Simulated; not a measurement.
# HoPt2, PBE: a self-consistent calculation at fixed positions

Program: an electronic-structure code (development build), plane waves with its own PAW datasets. The cell is a known structure type with other elements put in, then strained and with its atoms displaced. It was generated, and needn't be a real material.

## Input

Lengths are in Å, energies in eV and positions fractional. Keys for the starting density, mixing and convergence are left out.

```yaml
crystal:
  lattice:
    - [0.080946, 4.024851, 0.014668]
    - [4.097115, 0.080946, -0.111944]
    - [2.225871, 2.034969, -4.880617]
  atoms:
    - { symbol: Ho, position: [0.94647, 0.000942, 0.008655] }
    - { symbol: Pt, position: [0.676159, 0.244483, 0.461692] }
    - { symbol: Pt, position: [0.261012, 0.774897, 0.445316] }
kpoints:
  mp_grid: { grid: [5, 5, 4], shift: [0.0, 0.0, 0.5] }
magnetization:
  spin_polarized: false
scf:
  occupations: { method: fermi_dirac }
  lower_state_search: "off"
hamiltonian:
  pseudopotentials: { kind: paw }
  xc: pbe
basis:
  ecutwfc: 420
```

## Result

- Free energy: -36364.4001 eV per cell, -12121.4667 eV per atom (its zero depends on the PAW datasets)
- Energy extrapolated to zero smearing: -36364.0130 eV per cell
- Valence electrons: 57
- k-points at the start of the run: 50
- Spin: not polarised

Electrons near each atom are the smooth valence density's integral over a sphere (radii in Å: Ho 1.40, Pt 1.40). The spheres may overlap, only waves up to 11 Å⁻¹ are summed, and the values aren't ionic charges.

| Atom | Electrons |
|---|---|
| Ho 1 | 18.87 |
| Pt 2 | 16.84 |
| Pt 3 | 16.86 |

Long-wave Fourier components of the smooth valence density, as its integral over the cell times exp(-iG·r), in electrons:

| h k l | d, Å | Re | Im |
|---|---|---|---|
| 0 0 1 | 4.826 | -11.0 | -9.48 |
| 0 1 1 | 3.844 | 14.5 | -1.21 |
| 1 0 0 | 3.725 | 7.85 | 3.76 |
| 1 0 1 | 3.701 | 19.5 | 6.83 |
| 0 1 0 | 3.692 | 17.8 | -0.23 |
| 1 1 1 | 2.927 | -5.42 | -4.72 |
| 1 -1 0 | 2.812 | -7.05 | -0.72 |
| 0 1 2 | 2.600 | 12.0 | -1.47 |
| 1 1 2 | 2.541 | 24.9 | 14.3 |
| 1 0 -1 | 2.524 | 16.6 | 3.98 |
| 1 0 2 | 2.502 | 9.46 | 0.61 |
| 1 -1 -1 | 2.478 | 28.0 | 3.91 |
| 1 1 0 | 2.467 | 27.3 | 5.95 |
| 0 1 -1 | 2.463 | 9.26 | 1.46 |

This state isn't known to be the ground state.
